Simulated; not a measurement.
# NaBr6YCs2, a composed functional: a self-consistent calculation at fixed positions

Program: an electronic-structure code (development build), plane waves with its own PAW datasets. The cell is disordered. It was generated, and needn't be a real material.

## Input

Lengths are in Å, energies in eV and positions fractional. Keys for the starting density, mixing and convergence are left out.

```yaml
crystal:
  lattice:
    - [6.91676, 0.216773, 0.41657]
    - [-0.42654, 6.748076, 0.21722]
    - [0.049196, -1.046703, 8.13079]
  atoms:
    - { symbol: Na, position: [0.530456, 0.571895, 0.782461] }
    - { symbol: Br, position: [0.846155, 0.179874, 0.795461] }
    - { symbol: Br, position: [0.621118, 0.213615, 0.285426] }
    - { symbol: Br, position: [0.176472, 0.005052, 0.22075] }
    - { symbol: Br, position: [0.555231, 0.623431, 0.406831] }
    - { symbol: Br, position: [0.374411, 0.29015, 0.040679] }
    - { symbol: Br, position: [0.859143, 5.9e-05, 0.46843] }
    - { symbol: "Y", position: [0.985345, 0.723772, 0.928412] }
    - { symbol: Cs, position: [0.054122, 0.50865, 0.368739] }
    - { symbol: Cs, position: [0.331637, 0.04915, 0.632261] }
kpoints:
  mp_grid: { grid: [3, 3, 3], shift: [0.0, 0.5, 0.0] }
magnetization:
  spin_polarized: false
scf:
  occupations: { method: fermi_dirac }
  lower_state_search: "off"
hamiltonian:
  pseudopotentials: { kind: paw }
  xc: { exchange: { b88: 0.88, rpw86: 0.12 }, correlation: lyp }
basis:
  ecutwfc: 420
```

## Result

- Free energy: -33531.3192 eV per cell, -3353.1319 eV per atom (its zero depends on the PAW datasets)
- Energy extrapolated to zero smearing: -33531.1759 eV per cell
- Valence electrons: 80
- k-points at the start of the run: 14
- Spin: not polarised

Electrons near each atom are the smooth valence density's integral over a sphere (radii in Å: Na 1.40, Br 1.40, Y 1.40, Cs 1.40). The spheres may overlap, only waves up to 11 Å⁻¹ are summed, and the values aren't ionic charges.

| Atom | Electrons |
|---|---|
| Na 1 | 8.18 |
| Br 2 | 6.01 |
| Br 3 | 5.98 |
| Br 4 | 6.04 |
| Br 5 | 6.06 |
| Br 6 | 6.03 |
| Br 7 | 6.03 |
| Y 8 | 8.59 |
| Cs 9 | 6.69 |
| Cs 10 | 6.69 |

Long-wave Fourier components of the smooth valence density, as its integral over the cell times exp(-iG·r), in electrons:

| h k l | d, Å | Re | Im |
|---|---|---|---|
| 0 0 1 | 8.146 | -3.72 | -0.33 |
| 1 0 0 | 6.918 | -0.41 | 0.07 |
| 0 1 0 | 6.732 | 0.93 | -2.33 |
| 0 1 -1 | 5.448 | 0.50 | 1.78 |
| 1 0 1 | 5.434 | -0.69 | -6.90 |
| 1 0 -1 | 5.126 | 6.85 | -0.89 |
| 0 1 1 | 4.965 | -8.97 | -1.58 |
| 1 -1 0 | 4.883 | 8.14 | -8.80 |
| 1 1 0 | 4.768 | 7.58 | 3.50 |
| 1 -1 1 | 4.408 | -0.06 | -4.97 |
| 1 1 -1 | 4.162 | -5.38 | 3.22 |
| 0 0 2 | 4.073 | -5.26 | 14.7 |
| 1 1 1 | 4.069 | 4.61 | 12.7 |
| 1 -1 -1 | 3.999 | 5.83 | -14.4 |

This state isn't known to be the ground state.
